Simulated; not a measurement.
# As2Na6, PBE: a self-consistent calculation at fixed positions

Program: an electronic-structure code (development build), plane waves with its own PAW datasets. The cell is strained, with displaced atoms. It was generated, and needn't be a real material.

## Input

Lengths are in Å, energies in eV and positions fractional. Keys for the starting density, mixing and convergence are left out.

```yaml
crystal:
  lattice:
    - [4.957828, 0.038466, -0.012484]
    - [-2.445602, 4.24466, -0.012405]
    - [-0.021811, -0.037616, 8.361624]
  atoms:
    - { symbol: As, position: [0.347508, 0.648571, 0.235699] }
    - { symbol: As, position: [0.66096, 0.342412, 0.762798] }
    - { symbol: Na, position: [0.009494, 0.02072, 0.251288] }
    - { symbol: Na, position: [0.016677, 0.993074, 0.748256] }
    - { symbol: Na, position: [0.313565, 0.640689, 0.581496] }
    - { symbol: Na, position: [0.661594, 0.337848, 0.087257] }
    - { symbol: Na, position: [0.328586, 0.670384, 0.918873] }
    - { symbol: Na, position: [0.660297, 0.326005, 0.41824] }
kpoints:
  mp_grid: { grid: [4, 4, 2], shift: [0.5, 0.0, 0.0] }
magnetization:
  spin_polarized: false
scf:
  occupations: { method: fermi_dirac }
  lower_state_search: "off"
hamiltonian:
  pseudopotentials: { kind: paw }
  xc: pbe
basis:
  ecutwfc: 420
```

## Result

- Free energy: -18633.5822 eV per cell, -2329.1978 eV per atom (its zero depends on the PAW datasets)
- Energy extrapolated to zero smearing: -18633.5818 eV per cell
- Valence electrons: 84
- k-points at the start of the run: 16
- Spin: not polarised

Electrons near each atom are the smooth valence density's integral over a sphere (radii in Å: As 1.40, Na 1.40). The spheres may overlap, only waves up to 11 Å⁻¹ are summed, and the values aren't ionic charges.

| Atom | Electrons |
|---|---|
| As 1 | 14.08 |
| As 2 | 14.07 |
| Na 3 | 8.40 |
| Na 4 | 8.39 |
| Na 5 | 8.33 |
| Na 6 | 8.39 |
| Na 7 | 8.39 |
| Na 8 | 8.33 |

Long-wave Fourier components of the smooth valence density, as the integral over the cell of the density times exp(-iG·r), in electrons:

| h k l | d, Å | Re | Im |
|---|---|---|---|
| 0 0 1 | 8.361 | 2.15 | -0.28 |
| 1 0 0 | 4.315 | -13.3 | -1.66 |
| 0 1 0 | 4.263 | -15.0 | -1.71 |
| 1 -1 0 | 4.257 | -8.89 | -0.33 |
| 0 0 2 | 4.181 | -24.0 | -0.54 |
| 1 0 -1 | 3.848 | 4.89 | -1.21 |
| 1 0 1 | 3.821 | -8.16 | 1.44 |
| 0 1 -1 | 3.812 | -6.27 | 0.79 |
| 1 -1 1 | 3.794 | 9.70 | -1.57 |
| 1 -1 -1 | 3.793 | -11.6 | 1.13 |
| 0 1 1 | 3.785 | 4.95 | 1.32 |
| 1 0 -2 | 3.016 | -5.91 | 0.27 |
| 0 1 -2 | 2.998 | -11.2 | -0.51 |
| 1 0 2 | 2.989 | -11.6 | -0.23 |

This state isn't known to be the ground state.
